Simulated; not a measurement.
# BaPtGe3, r2SCANh: a self-consistent calculation at fixed positions

Program: an electronic-structure code (development build), plane waves with its own PAW datasets. The cell is strained, with displaced atoms. It was generated, and needn't be a real material.

## Input

Lengths are in Å, energies in eV and positions fractional. Keys for the starting density, mixing and convergence are left out.

```yaml
crystal:
  lattice:
    - [-0.034175, 4.668395, -0.017763]
    - [4.687067, -0.034175, -0.006082]
    - [2.333266, 2.337027, -5.192831]
  atoms:
    - { symbol: Ba, position: [0.002697, 5.2e-05, 0.000667] }
    - { symbol: Pt, position: [0.642052, 0.654814, 0.700039] }
    - { symbol: Ge, position: [0.403903, 0.399991, 0.206406] }
    - { symbol: Ge, position: [0.754029, 0.254914, 0.495233] }
    - { symbol: Ge, position: [0.259142, 0.770257, 0.494097] }
kpoints:
  mp_grid: { grid: [3, 3, 2], shift: [0, 0, 0] }
magnetization:
  spin_polarized: false
scf:
  occupations: { method: fermi_dirac }
hamiltonian:
  pseudopotentials: { kind: paw }
  xc: r2scanh
basis:
  ecutwfc: 500
```

## Result

The hybrid ran on the mesh above. Its free energy and density were then corrected to a 4×4×4 mesh, by adding the change that an r2SCAN run showed between the two meshes.

- Free energy: -31410.8404 eV per cell, -6282.1681 eV per atom (its zero depends on the PAW datasets)
- Valence electrons: 70
- k-points at the start of the run: 10
- Spin: not polarised

Electrons near each atom are the smooth valence density's integral over a sphere (radii in Å: Ba 1.40, Pt 1.40, Ge 1.40). The spheres may overlap, only waves up to 11 Å⁻¹ are summed, and the values aren't ionic charges.

| Atom | Electrons |
|---|---|
| Ba 1 | 7.33 |
| Pt 2 | 17.15 |
| Ge 3 | 12.87 |
| Ge 4 | 12.88 |
| Ge 5 | 12.89 |

Long-wave Fourier components of the smooth valence density, as its integral over the cell times exp(-iG·r), in electrons:

| h k l | d, Å | Re | Im |
|---|---|---|---|
| 0 0 1 | 5.181 | -18.9 | 1.88 |
| 0 1 1 | 4.274 | -12.9 | -3.97 |
| 1 0 1 | 4.268 | -10.5 | -4.55 |
| 0 1 0 | 4.266 | -10.4 | 4.77 |
| 1 0 0 | 4.244 | -12.9 | 4.32 |
| 1 -1 0 | 3.332 | 5.69 | -0.13 |
| 1 1 1 | 3.283 | 5.62 | 1.25 |
| 1 -1 1 | 2.807 | 19.8 | 1.64 |
| 1 -1 -1 | 2.798 | 21.8 | -0.95 |
| 1 0 2 | 2.787 | 16.3 | 5.76 |
| 0 1 2 | 2.784 | 16.7 | 5.12 |
| 1 1 2 | 2.783 | 19.9 | -0.58 |
| 0 1 -1 | 2.777 | 14.8 | -5.74 |
| 1 0 -1 | 2.766 | 15.6 | -5.23 |

This state isn't known to be the ground state.
